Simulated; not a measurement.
# PrMn2Si2, PBE: a self-consistent calculation at fixed positions

Program: an electronic-structure code (development build), plane waves with its own PAW datasets. The cell matches entry 1008545 of the Crystallography Open Database, at 1.002 times its volume per atom.

## Input

Lengths are in Å, energies in eV and positions fractional. Keys for the starting density, mixing and convergence are left out.

```yaml
crystal:
  lattice:
    - [-2.01089452, 2.01089452, 5.27916099]
    - [2.01089452, -2.01089452, 5.27916099]
    - [2.01089452, 2.01089452, -5.27916099]
  atoms:
    - { symbol: Pr, position: [0.0, 0.0, 0.0], spin: 2.0 }
    - { symbol: Mn, position: [0.75, 0.25, 0.5], spin: 4.5 }
    - { symbol: Mn, position: [0.25, 0.75, 0.5], spin: 4.5 }
    - { symbol: Si, position: [0.3807, 0.3807, 0.0], spin: 0.0 }
    - { symbol: Si, position: [0.6193, 0.6193, 0.0], spin: 0.0 }
kpoints:
  mp_grid: { grid: [5, 5, 6], shift: [0.0, 0.0, 0.0] }
magnetization:
  spin_polarized: true
scf:
  occupations: { method: cold, width: 0.0822 }
hamiltonian:
  pseudopotentials: { kind: paw }
  xc: pbe
basis:
  ecutwfc: 420
```

## Result

- Free energy: -16006.5452 eV per cell, -3201.3090 eV per atom (its zero depends on the PAW datasets)
- Energy extrapolated to zero smearing: -16006.5465 eV per cell
- Valence electrons: 51
- k-points at the start of the run: 48
- Spin: collinear
- Total spin moment of the cell: about 1.8 μB

Electrons near each atom are the smooth valence density's integral over a sphere (radii in Å: Pr 1.40, Mn 1.40, Si 1.40). The spheres may overlap, only waves up to 11 Å⁻¹ are summed, and the values aren't ionic charges. The spin moments are the program's own, from other spheres that don't overlap.

| Atom | Electrons | Spin moment, μB |
|---|---|---|
| Pr 1 | 10.45 | -2.04 |
| Mn 2 | 14.61 | 2.05 |
| Mn 3 | 14.61 | 2.05 |
| Si 4 | 3.64 | -0.08 |
| Si 5 | 3.64 | -0.08 |

Long-wave Fourier components of the smooth valence density, as its integral over the cell times exp(-iG·r), in electrons:

| h k l | d, Å | Re | Im |
|---|---|---|---|
| 1 1 -1 | 5.279 | -16.4 | 0.00 |
| 0 1 0 | 3.758 | 4.74 | 0.00 |
| 0 1 -1 | 3.758 | 4.74 | 0.00 |
| 1 0 0 | 3.758 | 4.74 | 0.00 |
| 1 0 -1 | 3.758 | 4.74 | 0.00 |
| 0 0 1 | 2.844 | -13.1 | 0.00 |
| 1 -1 0 | 2.844 | -13.1 | 0.00 |
| 1 2 -2 | 2.648 | 5.48 | 0.00 |
| 1 2 -1 | 2.648 | 5.48 | 0.00 |
| 2 1 -2 | 2.648 | 5.48 | 0.00 |
| 2 1 -1 | 2.648 | 5.48 | 0.00 |
| 2 2 -2 | 2.640 | 22.1 | 0.00 |
| 0 2 -1 | 2.504 | 22.4 | 0.00 |
| 1 1 0 | 2.504 | 22.4 | 0.00 |

This state isn't known to be the ground state. An open f shell has many self-consistent states, and a run often ends in a higher one.
